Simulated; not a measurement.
# Ca4H4I4, PBE: a self-consistent calculation at fixed positions

Program: an electronic-structure code (development build), plane waves with its own PAW datasets. The cell is a slab in vacuum. It was generated, and needn't be a real material.

## Input

Lengths are in Å, energies in eV and positions fractional. Keys for the starting density, mixing and convergence are left out.

```yaml
crystal:
  lattice:
    - [8.972135, 0.0, 0.0]
    - [0.126811, -4.076472, 0.0]
    - [0.0, 0.0, 15.788024]
  atoms:
    - { symbol: Ca, position: [0.152888, 0.516841, 0.068671] }
    - { symbol: Ca, position: [0.143526, 0.547496, 0.326359] }
    - { symbol: Ca, position: [0.828834, 0.042314, 0.199999] }
    - { symbol: Ca, position: [0.819646, 0.091797, 0.46082] }
    - { symbol: H, position: [0.990564, 0.007977, 0.070404] }
    - { symbol: H, position: [0.980574, 0.077786, 0.326565] }
    - { symbol: H, position: [0.997367, 0.512052, 0.199654] }
    - { symbol: H, position: [0.983368, 0.55526, 0.465441] }
    - { symbol: I, position: [0.674461, 0.506498, 0.060041] }
    - { symbol: I, position: [0.668363, 0.538016, 0.336265] }
    - { symbol: I, position: [0.318512, 0.039586, 0.197984] }
    - { symbol: I, position: [0.320153, 0.074305, 0.461121] }
kpoints:
  mp_grid: { grid: [2, 5, 1], shift: [0.5, 0.0, 0.0] }
magnetization:
  spin_polarized: false
scf:
  occupations: { method: gaussian, width: 0.0929 }
  lower_state_search: "off"
hamiltonian:
  pseudopotentials: { kind: paw }
  xc: pbe
basis:
  ecutwfc: 420
```

## Result

- Free energy: -37392.2058 eV per cell, -3116.0172 eV per atom (its zero depends on the PAW datasets)
- Energy extrapolated to zero smearing: -37392.2058 eV per cell
- Valence electrons: 112
- k-points at the start of the run: 5
- Spin: not polarised

Electrons near each atom are the smooth valence density's integral over a sphere (radii in Å: Ca 1.40, H 0.66, I 1.40). The spheres may overlap, only waves up to 11 Å⁻¹ are summed, and the values aren't ionic charges.

| Atom | Electrons |
|---|---|
| Ca 1 | 8.28 |
| Ca 2 | 8.32 |
| Ca 3 | 8.32 |
| Ca 4 | 8.31 |
| H 5 | 0.60 |
| H 6 | 0.63 |
| H 7 | 0.63 |
| H 8 | 0.59 |
| I 9 | 15.09 |
| I 10 | 15.14 |
| I 11 | 15.13 |
| I 12 | 15.09 |

Long-wave Fourier components of the smooth valence density, as the integral over the cell of the density times exp(-iG·r), in electrons:

| h k l | d, Å | Re | Im |
|---|---|---|---|
| 0 0 1 | 15.788 | -6.24 | -67.0 |
| 1 0 0 | 8.968 | -5.64 | 1.11 |
| 0 0 2 | 7.894 | 6.99 | 0.31 |
| 1 0 1 | 7.798 | 1.46 | 9.46 |
| 1 0 -1 | 7.798 | 0.84 | 4.40 |
| 1 0 2 | 5.925 | -5.81 | 1.35 |
| 1 0 -2 | 5.925 | 1.59 | 3.72 |
| 0 0 3 | 5.263 | -4.85 | -23.6 |
| 1 0 3 | 4.539 | 5.79 | 21.0 |
| 1 0 -3 | 4.539 | -6.07 | 16.4 |
| 2 0 0 | 4.484 | -40.2 | -3.39 |
| 2 0 1 | 4.313 | 0.06 | 6.23 |
| 2 0 -1 | 4.313 | 6.59 | -40.8 |
| 0 1 0 | 4.077 | -2.42 | -8.17 |

This state isn't known to be the ground state.
